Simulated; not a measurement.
# F6Os2K2, r2SCAN +U: a self-consistent calculation at fixed positions

Program: an electronic-structure code (development build), plane waves with its own PAW datasets. The cell is a known structure type with other elements put in, at an estimated volume. It was generated, and needn't be a real material.

## Input

Lengths are in Å, energies in eV and positions fractional. Keys for the starting density, mixing and convergence are left out.

```yaml
crystal:
  lattice:
    - [-0.379902, 5.89702, 0.0]
    - [2.76024, 2.94851, 4.342159]
    - [2.76024, 2.94851, -4.342159]
  atoms:
    - { symbol: F, position: [0.963, 0.239, 0.239] }
    - { symbol: F, position: [0.037, 0.761, 0.761] }
    - { symbol: F, position: [0.5, 0.2305, 0.7695] }
    - { symbol: F, position: [0.5, 0.7695, 0.2305] }
    - { symbol: F, position: [0.442, 0.278, 0.278] }
    - { symbol: F, position: [0.558, 0.722, 0.722] }
    - { symbol: Os, position: [0.5, 0.5, 0.5] }
    - { symbol: K, position: [0.0, 0.2516, 0.7484] }
    - { symbol: K, position: [0.0, 0.7484, 0.2516] }
    - { symbol: Os, position: [0.5, 0.0, 0.0] }
kpoints:
  mp_grid: { grid: [4, 4, 4], shift: [0.5, 0.0, 0.0] }
magnetization:
  spin_polarized: false
scf:
  occupations: { method: fermi_dirac, width: 0.0415 }
  lower_state_search: "off"
hamiltonian:
  pseudopotentials: { kind: paw }
  xc: r2scan
  hubbard:
    projectors: all-electron-ortho-atomic
    sites: [{ species: Os, l: d, u_eff: 0.5 }]
basis:
  ecutwfc: 500
```

## Result

- Free energy: -30735.2921 eV per cell, -3073.5292 eV per atom (its zero depends on the PAW datasets)
- Energy extrapolated to zero smearing: -30735.2889 eV per cell
- Valence electrons: 92
- k-points at the start of the run: 20
- Spin: not polarised

Electrons near each atom are the smooth valence density's integral over a sphere (radii in Å: F 0.96, Os 1.40, K 1.40). The spheres may overlap, only waves up to 11 Å⁻¹ are summed, and the values aren't ionic charges.

| Atom | Electrons |
|---|---|
| F 1 | 6.76 |
| F 2 | 6.76 |
| F 3 | 6.76 |
| F 4 | 6.76 |
| F 5 | 6.81 |
| F 6 | 6.81 |
| Os 7 | 14.86 |
| K 8 | 7.81 |
| K 9 | 7.81 |
| Os 10 | 14.93 |

Eigenvalues of the Hubbard occupation matrices (for one spin):

- Os 7 5d: 0.16 0.21 0.98 0.99 1.00
- Os 10 5d: 0.17 0.21 0.98 0.99 1.00

Long-wave Fourier components of the smooth valence density, as its integral over the cell times exp(-iG·r), in electrons:

| h k l | d, Å | Re | Im |
|---|---|---|---|
| 1 0 1 | 4.879 | -0.30 | 0.00 |
| 1 1 0 | 4.879 | -0.30 | 0.00 |
| 0 0 1 | 4.874 | 0.10 | 0.00 |
| 0 1 0 | 4.874 | 0.10 | 0.00 |
| 0 1 -1 | 4.342 | 23.8 | 0.00 |
| 1 0 0 | 4.308 | -22.8 | 0.00 |
| 1 1 1 | 4.039 | -21.9 | 0.00 |
| 1 -1 1 | 3.058 | -17.6 | 0.00 |
| 1 1 -1 | 3.058 | -17.6 | 0.00 |
| 1 0 2 | 2.957 | -16.6 | 0.00 |
| 1 2 0 | 2.957 | -16.6 | 0.00 |
| 2 1 1 | 2.949 | 19.6 | 0.00 |
| 0 1 1 | 2.944 | 17.7 | 0.00 |
| 1 2 -1 | 2.599 | 5.07 | 0.00 |

This state isn't known to be the ground state.
